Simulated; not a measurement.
# CsCd4As3, PBE: a self-consistent calculation at fixed positions

Program: an electronic-structure code (development build), plane waves with its own PAW datasets. The cell is a slab in vacuum. It was generated, and needn't be a real material.

## Input

Lengths are in Å, energies in eV and positions fractional. Keys for the starting density, mixing and convergence are left out.

```yaml
crystal:
  lattice:
    - [4.50703, 0.0, 0.0]
    - [-0.063068, -4.489408, 0.0]
    - [0.0, 0.0, 26.23506144]
  atoms:
    - { symbol: Cs, position: [0.974926, 0.038632, 0.59420658] }
    - { symbol: Cd, position: [0.485726, 0.01163, 0.45542243] }
    - { symbol: Cd, position: [0.993641, 0.514121, 0.45631238] }
    - { symbol: Cd, position: [0.49998, 0.004444, 0.32399391] }
    - { symbol: Cd, position: [0.000655, 0.502337, 0.32420094] }
    - { symbol: As, position: [0.48141, 0.519039, 0.51118349] }
    - { symbol: As, position: [0.465472, 0.548876, 0.6760061] }
    - { symbol: As, position: [0.98599, 0.003546, 0.38707483] }
kpoints:
  mp_grid: { grid: [4, 4, 1], shift: [0.5, 0.0, 0.0] }
magnetization:
  spin_polarized: false
scf:
  occupations: { method: fermi_dirac }
  lower_state_search: "off"
hamiltonian:
  pseudopotentials: { kind: paw }
  xc: pbe
efield:
  axis: 3
  dipole_correction: true
basis:
  ecutwfc: 420
```

## Result

- Free energy: -53254.8447 eV per cell, -6656.8556 eV per atom (its zero depends on the PAW datasets)
- Energy extrapolated to zero smearing: -53254.7173 eV per cell
- Valence electrons: 134
- k-points at the start of the run: 8
- Spin: not polarised

Electrons near each atom are the smooth valence density's integral over a sphere (radii in Å: Cs 1.40, Cd 1.40, As 1.40). The spheres may overlap, only waves up to 11 Å⁻¹ are summed, and the values aren't ionic charges.

| Atom | Electrons |
|---|---|
| Cs 1 | 6.69 |
| Cd 2 | 18.76 |
| Cd 3 | 18.76 |
| Cd 4 | 18.66 |
| Cd 5 | 18.64 |
| As 6 | 14.03 |
| As 7 | 13.51 |
| As 8 | 14.06 |

Long-wave Fourier components of the smooth valence density, as its integral over the cell times exp(-iG·r), in electrons:

| h k l | d, Å | Re | Im |
|---|---|---|---|
| 0 0 1 | 26.235 | -96.2 | -36.8 |
| 0 0 2 | 13.117 | 20.9 | 44.7 |
| 0 0 3 | 8.745 | 20.9 | -25.4 |
| 0 0 4 | 6.559 | -2.90 | 6.23 |
| 0 0 5 | 5.247 | -35.2 | -8.38 |
| 1 0 0 | 4.507 | -6.81 | -3.07 |
| 0 1 0 | 4.489 | -6.51 | 3.67 |
| 1 0 1 | 4.441 | 6.36 | -14.6 |
| 1 0 -1 | 4.441 | 1.56 | 18.4 |
| 0 1 1 | 4.425 | 0.96 | -18.5 |
| 0 1 -1 | 4.425 | 6.95 | 14.5 |
| 0 0 6 | 4.372 | 40.1 | 25.5 |
| 1 0 2 | 4.262 | -3.17 | 18.3 |
| 1 0 -2 | 4.262 | 1.06 | -18.4 |

This state isn't known to be the ground state.
